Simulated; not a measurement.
# Cs4Ge2S8, a composed functional: a self-consistent calculation at fixed positions

Program: an electronic-structure code (development build), plane waves with its own PAW datasets. The cell is a known structure type with other elements put in, at an estimated volume, with no exact symmetry. It was generated, and needn't be a real material.

## Input

Lengths are in Å, energies in eV and positions fractional. Keys for the starting density, mixing and convergence are left out.

```yaml
crystal:
  lattice:
    - [-0.01940793, 7.13153516, 0.09199465]
    - [7.54197206, -3.58516597, 0.04434979]
    - [-2.25465707, 3.46774252, -7.85865533]
  atoms:
    - { symbol: Cs, position: [0.162926, 0.042041, 0.710418] }
    - { symbol: Cs, position: [0.843233, 0.959705, 0.277635] }
    - { symbol: Cs, position: [0.415382, 0.67608, 0.841317] }
    - { symbol: Cs, position: [0.596152, 0.334099, 0.159227] }
    - { symbol: Ge, position: [0.169642, 0.621083, 0.313001] }
    - { symbol: Ge, position: [0.831966, 0.361656, 0.693145] }
    - { symbol: S, position: [0.312544, 0.89689, 0.267337] }
    - { symbol: S, position: [0.701108, 0.092583, 0.722656] }
    - { symbol: S, position: [0.127935, 0.352516, 0.11916] }
    - { symbol: S, position: [0.874594, 0.642763, 0.889709] }
    - { symbol: S, position: [0.29607, 0.63451, 0.467487] }
    - { symbol: S, position: [0.157675, 0.371327, 0.53437] }
    - { symbol: S, position: [0.670264, 0.367074, 0.536981] }
    - { symbol: S, position: [0.815986, 0.623201, 0.463761] }
kpoints:
  mp_grid: { grid: [3, 3, 3], shift: [0.0, 0.5, 0.0] }
magnetization:
  spin_polarized: false
scf:
  occupations: { method: fermi_dirac }
  lower_state_search: "off"
hamiltonian:
  pseudopotentials: { kind: paw }
  xc: { exchange: pbe, correlation: lda }
basis:
  ecutwfc: 420
```

## Result

- Free energy: -38957.4809 eV per cell, -2782.6772 eV per atom (its zero depends on the PAW datasets)
- Energy extrapolated to zero smearing: -38957.4803 eV per cell
- Valence electrons: 112
- k-points at the start of the run: 14
- Spin: not polarised

Electrons near each atom are the smooth valence density's integral over a sphere (radii in Å: Cs 1.40, Ge 1.40, S 1.32). The spheres may overlap, only waves up to 11 Å⁻¹ are summed, and the values aren't ionic charges.

| Atom | Electrons |
|---|---|
| Cs 1 | 6.72 |
| Cs 2 | 6.71 |
| Cs 3 | 6.72 |
| Cs 4 | 6.72 |
| Ge 5 | 13.92 |
| Ge 6 | 13.62 |
| S 7 | 5.35 |
| S 8 | 5.44 |
| S 9 | 5.39 |
| S 10 | 5.34 |
| S 11 | 5.83 |
| S 12 | 5.42 |
| S 13 | 5.50 |
| S 14 | 5.38 |

Long-wave Fourier components of the smooth valence density, as its integral over the cell times exp(-iG·r), in electrons:

| h k l | d, Å | Re | Im |
|---|---|---|---|
| 0 0 1 | 7.875 | -18.7 | -0.16 |
| 0 1 0 | 7.221 | -22.7 | -0.69 |
| 0 1 -1 | 6.289 | -6.49 | -0.55 |
| 1 0 0 | 6.229 | 12.7 | 0.32 |
| 1 -1 1 | 6.176 | 13.9 | -0.80 |
| 1 -1 0 | 5.745 | -23.3 | 1.55 |
| 1 0 1 | 5.616 | -24.2 | 0.73 |
| 0 1 1 | 4.697 | 20.1 | 1.54 |
| 1 0 -1 | 4.382 | 11.3 | 0.77 |
| 1 -1 2 | 4.288 | 8.98 | -2.62 |
| 1 -2 1 | 4.114 | 8.09 | -0.24 |
| 1 1 0 | 4.096 | 11.9 | -0.41 |
| 0 1 -2 | 3.964 | 19.7 | 2.79 |
| 0 0 2 | 3.938 | -21.1 | -0.61 |

This state isn't known to be the ground state.
